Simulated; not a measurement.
# PdCoO2, r2SCAN +U: a self-consistent calculation at fixed positions

Program: an electronic-structure code (development build), plane waves with its own PAW datasets. The cell matches entry 4515175 of the Crystallography Open Database, at 1.039 times its volume per atom.

## Input

Lengths are in Å, energies in eV and positions fractional. Keys for the starting density, mixing and convergence are left out.

```yaml
crystal:
  lattice:
    - [1.440918, 2.495741, 0.0]
    - [-1.440918, 2.495741, 0.0]
    - [0.0, -1.663827, 6.037168]
  atoms:
    - { symbol: Pd, position: [0.0, 0.0, 0.0], spin: 1.0 }
    - { symbol: Co, position: [0.5, 0.5, 0.5], spin: -3.0 }
    - { symbol: O, position: [0.11215, 0.11215, 0.33645] }
    - { symbol: O, position: [0.88785, 0.88785, 0.66355] }
kpoints:
  mp_grid: { grid: [7, 7, 3], shift: [0.0, 0.0, 0.5] }
magnetization:
  spin_polarized: true
scf:
  occupations: { method: fermi_dirac }
hamiltonian:
  pseudopotentials: { kind: paw }
  xc: r2scan
  hubbard:
    projectors: all-electron-ortho-atomic
    sites:
      - { species: Co, l: d, u_eff: 4.61 }
      - { species: Pd, l: d, u_eff: 2.89 }
    double_counting: amf
basis:
  ecutwfc: 500
```

## Result

- Free energy: -13256.2808 eV per cell, -3314.0702 eV per atom (its zero depends on the PAW datasets)
- Energy extrapolated to zero smearing: -13256.2687 eV per cell
- Valence electrons: 47
- k-points at the start of the run: 74 (the crystal's symmetry wasn't imposed)
- Spin: collinear
- Total spin moment of the cell: about -0.2 μB

Electrons near each atom are the smooth valence density's integral over a sphere (radii in Å: Pd 1.40, Co 1.39, O 0.95). The spheres may overlap, only waves up to 11 Å⁻¹ are summed, and the values aren't ionic charges. The spin moments are the program's own, from other spheres that don't overlap.

| Atom | Electrons | Spin moment, μB |
|---|---|---|
| Pd 1 | 17.28 | -0.16 |
| Co 2 | 17.52 | -0.01 |
| O 3 | 5.78 | 0.00 |
| O 4 | 5.78 | 0.00 |

Long-wave Fourier components of the smooth valence density, as its integral over the cell times exp(-iG·r), in electrons:

| h k l | d, Å | Re | Im |
|---|---|---|---|
| 0 0 1 | 6.037 | -5.26 | 0.00 |
| 0 0 2 | 3.019 | 20.0 | 0.00 |
| 0 1 0 | 2.472 | 4.38 | 0.00 |
| 1 0 0 | 2.472 | 4.38 | 0.00 |
| 1 1 -1 | 2.472 | 4.38 | 0.00 |
| 0 1 -1 | 2.406 | 21.5 | 0.00 |
| 1 0 -1 | 2.406 | 21.5 | 0.00 |
| 1 1 0 | 2.406 | 21.5 | 0.00 |
| 0 1 1 | 2.186 | 12.2 | 0.00 |
| 1 0 1 | 2.186 | 12.2 | 0.00 |
| 1 1 -2 | 2.186 | 12.2 | 0.00 |
| 0 1 -2 | 2.055 | -7.80 | 0.00 |
| 1 0 -2 | 2.055 | -7.80 | 0.00 |
| 1 1 1 | 2.055 | -7.80 | 0.00 |

This state isn't known to be the ground state.
